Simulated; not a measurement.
# PtF6Zn, r2SCAN: a self-consistent calculation at fixed positions

Program: an electronic-structure code (development build), plane waves with its own PAW datasets. The cell is strained, with displaced atoms. It was generated, and needn't be a real material.

## Input

Lengths are in Å, energies in eV and positions fractional. Keys for the starting density, mixing and convergence are left out.

```yaml
crystal:
  lattice:
    - [2.552126, 4.29475, -0.028849]
    - [-2.447113, 4.234121, -0.046659]
    - [-0.018529, -2.883284, 4.778183]
  atoms:
    - { symbol: Pt, position: [0.024181, 0.041224, 0.038085] }
    - { symbol: F, position: [0.258948, 0.634545, 0.765329] }
    - { symbol: F, position: [0.888783, 0.285222, 0.791072] }
    - { symbol: F, position: [0.61666, 0.878779, 0.718495] }
    - { symbol: F, position: [0.754609, 0.376067, 0.231239] }
    - { symbol: F, position: [0.147555, 0.721882, 0.219584] }
    - { symbol: F, position: [0.373506, 0.112681, 0.263263] }
    - { symbol: Zn, position: [0.450473, 0.575948, 0.507187] }
kpoints:
  mp_grid: { grid: [4, 5, 4], shift: [0.5, 0.5, 0.0] }
magnetization:
  spin_polarized: false
scf:
  occupations: { method: fermi_dirac }
  lower_state_search: "off"
hamiltonian:
  pseudopotentials: { kind: paw }
  xc: r2scan
basis:
  ecutwfc: 500
```

## Result

- Free energy: -20716.7962 eV per cell, -2589.5995 eV per atom (its zero depends on the PAW datasets)
- Energy extrapolated to zero smearing: -20716.7962 eV per cell
- Valence electrons: 72
- k-points at the start of the run: 40
- Spin: not polarised

Electrons near each atom are the smooth valence density's integral over a sphere (radii in Å: Pt 1.40, F 0.96, Zn 1.40). The spheres may overlap, only waves up to 11 Å⁻¹ are summed, and the values aren't ionic charges.

| Atom | Electrons |
|---|---|
| Pt 1 | 18.01 |
| F 2 | 6.74 |
| F 3 | 6.74 |
| F 4 | 6.78 |
| F 5 | 6.83 |
| F 6 | 6.82 |
| F 7 | 6.90 |
| Zn 8 | 12.35 |

Long-wave Fourier components of the smooth valence density, as the integral over the cell of the density times exp(-iG·r), in electrons:

| h k l | d, Å | Re | Im |
|---|---|---|---|
| 0 0 1 | 4.752 | 6.15 | -2.88 |
| 1 0 0 | 4.165 | 3.31 | -6.13 |
| 1 1 -1 | 4.104 | 6.62 | -0.99 |
| 0 1 0 | 4.071 | 2.39 | 1.68 |
| 1 0 -1 | 3.723 | 28.6 | 3.88 |
| 0 1 -1 | 3.685 | 23.0 | -4.80 |
| 1 1 0 | 3.631 | 23.7 | -8.64 |
| 1 1 -2 | 2.758 | 12.5 | 0.68 |
| 1 0 1 | 2.756 | 15.3 | -1.70 |
| 0 1 1 | 2.715 | 8.54 | -9.61 |
| 1 -1 0 | 2.499 | -1.74 | 7.18 |
| 2 1 -1 | 2.497 | 2.30 | -0.95 |
| 1 2 -1 | 2.445 | 2.77 | -7.20 |
| 1 0 -2 | 2.389 | 1.05 | -0.35 |

This state isn't known to be the ground state.
